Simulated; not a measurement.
# F6FeNb, a composed functional: a self-consistent calculation at fixed positions

Program: an electronic-structure code (development build), plane waves with its own PAW datasets. The cell is strained, with displaced atoms. It was generated, and needn't be a real material.

## Input

Lengths are in Å, energies in eV and positions fractional. Keys for the starting density, mixing and convergence are left out.

```yaml
crystal:
  lattice:
    - [2.690715, 4.764922, -0.000554]
    - [-2.754729, 4.801881, -0.035137]
    - [0.051569, -3.206946, 4.897576]
  atoms:
    - { symbol: F, position: [0.368467, 0.167546, 0.295852] }
    - { symbol: F, position: [0.761404, 0.333884, 0.238322] }
    - { symbol: F, position: [0.173042, 0.742666, 0.267173] }
    - { symbol: F, position: [0.617852, 0.839148, 0.741041] }
    - { symbol: F, position: [0.296406, 0.64335, 0.73815] }
    - { symbol: F, position: [0.868784, 0.213074, 0.754098] }
    - { symbol: Fe, position: [0.032441, 0.957133, 0.99386] }
    - { symbol: Nb, position: [0.49463, 0.481439, 0.490194] }
kpoints:
  mp_grid: { grid: [3, 3, 2], shift: [0, 0, 0] }
magnetization:
  spin_polarized: false
scf:
  occupations: { method: fermi_dirac, width: 0.0831 }
hamiltonian:
  pseudopotentials: { kind: paw }
  xc:
    exchange: pbe
    correlation: pbe
    exx: { coeff: 0.101, omega: 0.315 }
basis:
  ecutwfc: 420
```

## Result

The hybrid ran on the mesh above. Its free energy and density were then corrected to a 4×4×4 mesh, by adding the change that a PBE run showed between the two meshes.

- Free energy: -13883.8135 eV per cell, -1735.4767 eV per atom (its zero depends on the PAW datasets)
- Valence electrons: 71
- k-points at the start of the run: 10
- Spin: not polarised

Electrons near each atom are the smooth valence density's integral over a sphere (radii in Å: F 0.96, Fe 1.40, Nb 1.40). The spheres may overlap, only waves up to 11 Å⁻¹ are summed, and the values aren't ionic charges.

| Atom | Electrons |
|---|---|
| F 1 | 6.78 |
| F 2 | 6.69 |
| F 3 | 6.73 |
| F 4 | 6.71 |
| F 5 | 6.80 |
| F 6 | 6.69 |
| Fe 7 | 15.21 |
| Nb 8 | 11.89 |

Long-wave Fourier components of the smooth valence density, as its integral over the cell times exp(-iG·r), in electrons:

| h k l | d, Å | Re | Im |
|---|---|---|---|
| 0 0 1 | 4.885 | 1.51 | 0.29 |
| 1 1 -1 | 4.557 | 2.46 | -2.09 |
| 0 1 0 | 4.508 | 4.46 | 1.96 |
| 1 0 0 | 4.489 | 1.04 | -3.94 |
| 0 1 -1 | 4.018 | 28.2 | 1.62 |
| 1 1 0 | 3.992 | 30.6 | 0.64 |
| 1 0 -1 | 3.946 | 28.4 | 0.78 |
| 1 1 -2 | 2.919 | 9.95 | 3.97 |
| 1 0 1 | 2.901 | 12.9 | -0.13 |
| 0 1 1 | 2.883 | 8.79 | 5.41 |
| 1 2 -1 | 2.768 | 2.72 | 0.80 |
| 2 1 -1 | 2.736 | 4.87 | 0.86 |
| 1 -1 0 | 2.722 | 2.80 | -1.11 |
| 0 1 -2 | 2.512 | 2.62 | -0.01 |

This state isn't known to be the ground state.
